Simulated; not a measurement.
# Te4Cu2Pd3Cd3Pr3, PBE: a self-consistent calculation at fixed positions

Program: an electronic-structure code (development build), plane waves with its own PAW datasets. The cell is a stack of two films. It was generated, and needn't be a real material.

## Input

Lengths are in Å, energies in eV and positions fractional. Keys for the starting density, mixing and convergence are left out.

```yaml
crystal:
  lattice:
    - [4.099931, 0.02732, 0.031855]
    - [0.05391, 8.125808, -0.248566]
    - [0.087106, -0.344446, 10.969387]
  atoms:
    - { symbol: Te, position: [0.821247, 0.891527, 0.279381] }
    - { symbol: Te, position: [0.266901, 0.892569, 0.100262] }
    - { symbol: Te, position: [0.294335, 0.220654, 0.285475] }
    - { symbol: Te, position: [0.779706, 0.518725, 0.092907] }
    - { symbol: Cu, position: [0.274382, 0.622292, 0.295975] }
    - { symbol: Cu, position: [0.760049, 0.117375, 0.099951] }
    - { symbol: Pd, position: [0.13399, 0.366028, 0.980952] }
    - { symbol: Pd, position: [0.152088, 0.36782, 0.597894] }
    - { symbol: Cd, position: [0.077341, 0.978166, 0.632767] }
    - { symbol: Cd, position: [0.041634, 0.582634, 0.762892] }
    - { symbol: Cd, position: [0.077409, 0.964441, 0.895565] }
    - { symbol: Pd, position: [0.654525, 0.856931, 0.794767] }
    - { symbol: Pr, position: [0.606968, 0.145962, 0.486401] }
    - { symbol: Pr, position: [0.686279, 0.23021, 0.794206] }
    - { symbol: Pr, position: [0.636996, 0.642402, 0.540622] }
kpoints:
  mp_grid: { grid: [5, 3, 2], shift: [0.0, 0.5, 0.5] }
magnetization:
  spin_polarized: false
scf:
  occupations: { method: fermi_dirac }
  lower_state_search: "off"
hamiltonian:
  pseudopotentials: { kind: paw }
  xc: pbe
basis:
  ecutwfc: 420
```

## Result

- Free energy: -107651.1507 eV per cell, -7176.7434 eV per atom (its zero depends on the PAW datasets)
- Energy extrapolated to zero smearing: -107650.3842 eV per cell
- Valence electrons: 255
- k-points at the start of the run: 15
- Spin: not polarised

Electrons near each atom are the smooth valence density's integral over a sphere (radii in Å: Te 1.40, Cu 1.40, Pd 1.40, Cd 1.40, Pr 1.40). The spheres may overlap, only waves up to 11 Å⁻¹ are summed, and the values aren't ionic charges.

| Atom | Electrons |
|---|---|
| Te 1 | 14.15 |
| Te 2 | 14.25 |
| Te 3 | 14.18 |
| Te 4 | 14.29 |
| Cu 5 | 18.14 |
| Cu 6 | 18.35 |
| Pd 7 | 17.50 |
| Pd 8 | 17.37 |
| Cd 9 | 18.91 |
| Cd 10 | 18.86 |
| Cd 11 | 19.29 |
| Pd 12 | 17.54 |
| Pr 13 | 10.65 |
| Pr 14 | 10.44 |
| Pr 15 | 10.37 |

Long-wave Fourier components of the smooth valence density, as its integral over the cell times exp(-iG·r), in electrons:

| h k l | d, Å | Re | Im |
|---|---|---|---|
| 0 0 1 | 10.953 | 20.0 | 11.8 |
| 0 1 0 | 8.113 | 21.0 | -1.16 |
| 0 1 -1 | 6.722 | 14.7 | -4.36 |
| 0 1 1 | 6.334 | 7.06 | 0.02 |
| 0 0 2 | 5.476 | -21.8 | -19.7 |
| 0 1 -2 | 4.676 | 10.0 | -33.3 |
| 0 1 2 | 4.414 | -16.6 | -30.3 |
| 1 0 0 | 4.099 | 40.0 | -11.8 |
| 0 2 0 | 4.057 | 27.7 | 5.26 |
| 0 2 -1 | 3.884 | 42.1 | 3.04 |
| 1 0 1 | 3.860 | 11.1 | 38.7 |
| 1 0 -1 | 3.819 | 19.1 | -16.6 |
| 0 2 1 | 3.729 | -10.2 | 33.2 |
| 1 1 0 | 3.680 | -3.99 | 20.4 |

This state isn't known to be the ground state.
